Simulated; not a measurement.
# Rh4Ce2Ni2, r2SCAN: a self-consistent calculation at fixed positions

Program: an electronic-structure code (development build), plane waves with its own PAW datasets. The cell is a known structure type with other elements put in, then strained and with its atoms displaced. It was generated, and needn't be a real material.

## Input

Lengths are in Å, energies in eV and positions fractional. Keys for the starting density, mixing and convergence are left out.

```yaml
crystal:
  lattice:
    - [4.059891, -0.022785, 0.006589]
    - [2.074973, -8.089395, -0.005907]
    - [-0.006528, -0.004614, -4.073498]
  atoms:
    - { symbol: Rh, position: [0.432075, 0.078923, 0.751691] }
    - { symbol: Rh, position: [0.540733, 0.915905, 0.25435] }
    - { symbol: Ce, position: [0.116384, 0.781124, 0.751343] }
    - { symbol: Ce, position: [0.88383, 0.216656, 0.261582] }
    - { symbol: Rh, position: [0.752114, 0.503085, 0.760217] }
    - { symbol: Rh, position: [0.256695, 0.501186, 0.264623] }
    - { symbol: Ni, position: [0.308121, 0.360869, 0.759309] }
    - { symbol: Ni, position: [0.685151, 0.629981, 0.248123] }
kpoints:
  mp_grid: { grid: [5, 3, 5], shift: [0.5, 0.5, 0.5] }
magnetization:
  spin_polarized: false
scf:
  occupations: { method: gaussian, width: 0.1095 }
  lower_state_search: standard
hamiltonian:
  pseudopotentials: { kind: paw }
  xc: r2scan
basis:
  ecutwfc: 500
```

## Result

- Free energy: -50532.7249 eV per cell, -6316.5906 eV per atom (its zero depends on the PAW datasets)
- Energy extrapolated to zero smearing: -50532.6986 eV per cell
- Valence electrons: 128
- k-points at the start of the run: 38
- Spin: not polarised

Electrons near each atom are the smooth valence density's integral over a sphere (radii in Å: Rh 1.40, Ce 1.40, Ni 1.38). The spheres may overlap, only waves up to 11 Å⁻¹ are summed, and the values aren't ionic charges.

| Atom | Electrons |
|---|---|
| Rh 1 | 16.58 |
| Rh 2 | 16.56 |
| Ce 3 | 9.37 |
| Ce 4 | 9.36 |
| Rh 5 | 16.68 |
| Rh 6 | 16.67 |
| Ni 7 | 18.40 |
| Ni 8 | 18.54 |

Long-wave Fourier components of the smooth valence density, as its integral over the cell times exp(-iG·r), in electrons:

| h k l | d, Å | Re | Im |
|---|---|---|---|
| 0 1 0 | 8.078 | -22.8 | 0.25 |
| 0 0 1 | 4.074 | 0.05 | 0.04 |
| 0 2 0 | 4.039 | 23.5 | -0.65 |
| 1 1 0 | 3.948 | -27.9 | -3.20 |
| 1 0 0 | 3.927 | -26.2 | -2.34 |
| 0 1 1 | 3.640 | 21.7 | 0.45 |
| 0 1 -1 | 3.634 | -22.9 | -1.02 |
| 1 2 0 | 3.259 | 5.13 | -0.01 |
| 1 -1 0 | 3.224 | 6.99 | -1.21 |
| 0 2 1 | 2.871 | -12.0 | -0.58 |
| 0 2 -1 | 2.865 | 11.5 | 1.39 |
| 1 1 -1 | 2.839 | 11.1 | 1.61 |
| 1 0 -1 | 2.832 | -16.7 | -1.00 |
| 1 1 1 | 2.831 | -12.2 | -3.18 |

This state isn't known to be the ground state.
